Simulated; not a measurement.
# Sr2Ag2SbBi, a composed functional: a self-consistent calculation at fixed positions

Program: an electronic-structure code (development build), plane waves with its own PAW datasets. The cell is a crystal's, with a point defect. It was generated, and needn't be a real material.

## Input

Lengths are in Å, energies in eV and positions fractional. Keys for the starting density, mixing and convergence are left out.

```yaml
crystal:
  lattice:
    - [4.782322, -0.010617, -0.038464]
    - [-2.400356, 4.245714, 0.03391]
    - [-0.066894, 0.029477, 8.302211]
  atoms:
    - { symbol: Sr, position: [0.050034, 0.044298, 0.99321] }
    - { symbol: Sr, position: [0.989983, 0.988525, 0.537735] }
    - { symbol: Ag, position: [0.327871, 0.606894, 0.235166] }
    - { symbol: Ag, position: [0.728038, 0.363057, 0.709533] }
    - { symbol: Sb, position: [0.317304, 0.675049, 0.757138] }
    - { symbol: Bi, position: [0.669561, 0.294545, 0.265932] }
kpoints:
  mp_grid: { grid: [4, 4, 2], shift: [0.0, 0.5, 0.0] }
magnetization:
  spin_polarized: false
scf:
  occupations: { method: gaussian, width: 0.0336 }
  lower_state_search: "off"
hamiltonian:
  pseudopotentials: { kind: paw }
  xc: { exchange: { rpw86: 0.56, pbe: 0.44 }, correlation: pbesol }
basis:
  ecutwfc: 420
```

## Result

- Free energy: -41382.0817 eV per cell, -6897.0136 eV per atom (its zero depends on the PAW datasets)
- Energy extrapolated to zero smearing: -41382.0817 eV per cell
- Valence electrons: 88
- k-points at the start of the run: 16
- Spin: not polarised

Electrons near each atom are the smooth valence density's integral over a sphere (radii in Å: Sr 1.40, Ag 1.40, Sb 1.40, Bi 1.40). The spheres may overlap, only waves up to 11 Å⁻¹ are summed, and the values aren't ionic charges.

| Atom | Electrons |
|---|---|
| Sr 1 | 8.03 |
| Sr 2 | 8.08 |
| Ag 3 | 18.13 |
| Ag 4 | 18.20 |
| Sb 5 | 13.33 |
| Bi 6 | 13.02 |

Long-wave Fourier components of the smooth valence density, as its integral over the cell times exp(-iG·r), in electrons:

| h k l | d, Å | Re | Im |
|---|---|---|---|
| 0 0 1 | 8.301 | -3.36 | 2.13 |
| 0 1 0 | 4.240 | -17.6 | -3.55 |
| 1 -1 0 | 4.173 | -14.8 | 4.57 |
| 1 0 0 | 4.158 | -6.71 | -0.93 |
| 0 0 2 | 4.151 | -37.6 | -9.50 |
| 0 1 1 | 3.787 | 2.06 | 4.67 |
| 0 1 -1 | 3.766 | 0.52 | 1.32 |
| 1 -1 -1 | 3.755 | -6.92 | 9.73 |
| 1 0 -1 | 3.733 | 8.50 | -15.1 |
| 1 -1 1 | 3.703 | 12.3 | 0.19 |
| 1 0 1 | 3.702 | -8.48 | -1.42 |
| 0 1 2 | 2.977 | 29.2 | 2.48 |
| 1 -1 -2 | 2.969 | 30.7 | -6.69 |
| 0 1 -2 | 2.956 | 33.3 | -4.09 |

This state isn't known to be the ground state.
